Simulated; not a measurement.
# Os4Te8, PBE: a self-consistent calculation at fixed positions

Program: an electronic-structure code (development build), plane waves with its own PAW datasets. The cell is strained, with displaced atoms. It was generated, and needn't be a real material.

## Input

Lengths are in Å, energies in eV and positions fractional. Keys for the starting density, mixing and convergence are left out.

```yaml
crystal:
  lattice:
    - [6.405453, -0.012621, -0.012545]
    - [-0.012621, 6.430498, 0.017919]
    - [-0.012545, 0.017919, 6.442645]
  atoms:
    - { symbol: Os, position: [0.963128, 0.002814, 0.977685] }
    - { symbol: Os, position: [0.476597, 0.973391, 0.491747] }
    - { symbol: Os, position: [0.512127, 0.507047, 0.013889] }
    - { symbol: Os, position: [0.009602, 0.55093, 0.51541] }
    - { symbol: Te, position: [0.383549, 0.389056, 0.39892] }
    - { symbol: Te, position: [0.125748, 0.647751, 0.884207] }
    - { symbol: Te, position: [0.830485, 0.091751, 0.628706] }
    - { symbol: Te, position: [0.634711, 0.910963, 0.107516] }
    - { symbol: Te, position: [0.585928, 0.667918, 0.646324] }
    - { symbol: Te, position: [0.906216, 0.33985, 0.139478] }
    - { symbol: Te, position: [0.097311, 0.885449, 0.405727] }
    - { symbol: Te, position: [0.382209, 0.076115, 0.871814] }
kpoints:
  mp_grid: { grid: [3, 3, 3], shift: [0.5, 0.0, 0.0] }
magnetization:
  spin_polarized: false
scf:
  occupations: { method: fermi_dirac }
  lower_state_search: "off"
hamiltonian:
  pseudopotentials: { kind: paw }
  xc: pbe
basis:
  ecutwfc: 420
```

## Result

- Free energy: -101370.9065 eV per cell, -8447.5755 eV per atom (its zero depends on the PAW datasets)
- Energy extrapolated to zero smearing: -101370.8909 eV per cell
- Valence electrons: 192
- k-points at the start of the run: 14
- Spin: not polarised

Electrons near each atom are the smooth valence density's integral over a sphere (radii in Å: Os 1.40, Te 1.40). The spheres may overlap, only waves up to 11 Å⁻¹ are summed, and the values aren't ionic charges.

| Atom | Electrons |
|---|---|
| Os 1 | 15.39 |
| Os 2 | 15.35 |
| Os 3 | 14.74 |
| Os 4 | 15.01 |
| Te 5 | 14.21 |
| Te 6 | 14.28 |
| Te 7 | 14.42 |
| Te 8 | 14.55 |
| Te 9 | 14.48 |
| Te 10 | 14.26 |
| Te 11 | 14.52 |
| Te 12 | 14.35 |

Long-wave Fourier components of the smooth valence density, as its integral over the cell times exp(-iG·r), in electrons:

| h k l | d, Å | Re | Im |
|---|---|---|---|
| 0 0 1 | 6.442 | -1.11 | 6.36 |
| 0 1 0 | 6.430 | 13.3 | 12.3 |
| 1 0 0 | 6.405 | -2.47 | 2.33 |
| 0 1 1 | 4.564 | -8.47 | -0.40 |
| 1 0 -1 | 4.551 | 0.47 | 10.0 |
| 1 -1 0 | 4.547 | -4.59 | 10.4 |
| 0 1 -1 | 4.539 | 12.2 | -11.7 |
| 1 0 1 | 4.534 | 2.06 | 3.71 |
| 1 1 0 | 4.529 | 4.13 | 9.04 |
| 1 -1 -1 | 3.727 | 7.68 | 7.68 |
| 1 1 1 | 3.707 | 10.4 | -5.12 |
| 1 -1 1 | 3.703 | 8.76 | 3.69 |
| 1 1 -1 | 3.703 | 11.6 | -4.49 |
| 0 0 2 | 3.221 | 43.2 | -0.35 |

This state isn't known to be the ground state.
